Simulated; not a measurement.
# Ga4Cl8H4, a composed functional: a self-consistent calculation at fixed positions

Program: an electronic-structure code (development build), plane waves with its own PAW datasets. The cell is strained, with displaced atoms. It was generated, and needn't be a real material.

## Input

Lengths are in Å, energies in eV and positions fractional. Keys for the starting density, mixing and convergence are left out.

```yaml
crystal:
  lattice:
    - [6.46466, -0.029816, -0.184969]
    - [3.261009, -6.071814, -0.15659]
    - [0.927678, -0.109078, -9.890165]
  atoms:
    - { symbol: Ga, position: [0.328403, 0.765265, 0.408819] }
    - { symbol: Ga, position: [0.92758, 0.741012, 0.081303] }
    - { symbol: Ga, position: [0.658335, 0.27366, 0.581954] }
    - { symbol: Ga, position: [0.076948, 0.248059, 0.926838] }
    - { symbol: Cl, position: [0.945912, 0.806334, 0.421448] }
    - { symbol: Cl, position: [0.247835, 0.76443, 0.087522] }
    - { symbol: Cl, position: [0.034785, 0.227488, 0.568621] }
    - { symbol: Cl, position: [0.735907, 0.22755, 0.932869] }
    - { symbol: Cl, position: [0.425845, 0.65777, 0.633561] }
    - { symbol: Cl, position: [0.938739, 0.655828, 0.870291] }
    - { symbol: Cl, position: [0.568769, 0.35629, 0.362507] }
    - { symbol: Cl, position: [0.061348, 0.386178, 0.148513] }
    - { symbol: H, position: [0.401853, 0.892657, 0.357162] }
    - { symbol: H, position: [0.695954, 0.880973, 0.127049] }
    - { symbol: H, position: [0.580847, 0.133324, 0.624654] }
    - { symbol: H, position: [0.323926, 0.119092, 0.863285] }
kpoints:
  mp_grid: { grid: [3, 3, 2], shift: [0.0, 0.0, 0.5] }
magnetization:
  spin_polarized: false
scf:
  occupations: { method: gaussian, width: 0.0299 }
  lower_state_search: "off"
hamiltonian:
  pseudopotentials: { kind: paw }
  xc:
    exchange: { pbe: { weight: 1.0, kappa: 0.847, mu: 0.244 } }
    correlation: pbesol
basis:
  ecutwfc: 420
```

## Result

- Free energy: -23979.3319 eV per cell, -1498.7082 eV per atom (its zero depends on the PAW datasets)
- Energy extrapolated to zero smearing: -23979.3319 eV per cell
- Valence electrons: 112
- k-points at the start of the run: 9
- Spin: not polarised

Electrons near each atom are the smooth valence density's integral over a sphere (radii in Å: Ga 1.40, Cl 1.28, H 0.66). The spheres may overlap, only waves up to 11 Å⁻¹ are summed, and the values aren't ionic charges.

| Atom | Electrons |
|---|---|
| Ga 1 | 12.28 |
| Ga 2 | 12.65 |
| Ga 3 | 12.39 |
| Ga 4 | 12.02 |
| Cl 5 | 6.18 |
| Cl 6 | 6.25 |
| Cl 7 | 6.19 |
| Cl 8 | 6.18 |
| Cl 9 | 6.22 |
| Cl 10 | 6.26 |
| Cl 11 | 6.22 |
| Cl 12 | 6.25 |
| H 13 | 0.89 |
| H 14 | 0.78 |
| H 15 | 0.82 |
| H 16 | 0.68 |

Long-wave Fourier components of the smooth valence density, as its integral over the cell times exp(-iG·r), in electrons:

| h k l | d, Å | Re | Im |
|---|---|---|---|
| 0 0 1 | 9.858 | 0.29 | -2.95 |
| 0 1 0 | 6.056 | -8.85 | 1.08 |
| 1 1 0 | 5.688 | 17.9 | 0.41 |
| 1 0 0 | 5.655 | 17.5 | -0.23 |
| 0 1 1 | 5.209 | 18.8 | 0.89 |
| 1 1 1 | 5.199 | -21.8 | 3.16 |
| 1 0 1 | 5.126 | 22.6 | -1.45 |
| 0 1 -1 | 5.112 | -21.7 | 1.27 |
| 0 0 2 | 4.929 | 31.4 | -0.34 |
| 1 0 -1 | 4.711 | 37.6 | 1.33 |
| 1 1 -1 | 4.694 | -35.2 | 2.69 |
| 1 1 2 | 3.963 | 17.1 | -0.15 |
| 1 0 2 | 3.909 | 18.5 | 1.56 |
| 0 1 2 | 3.863 | 2.87 | 1.57 |

This state isn't known to be the ground state.
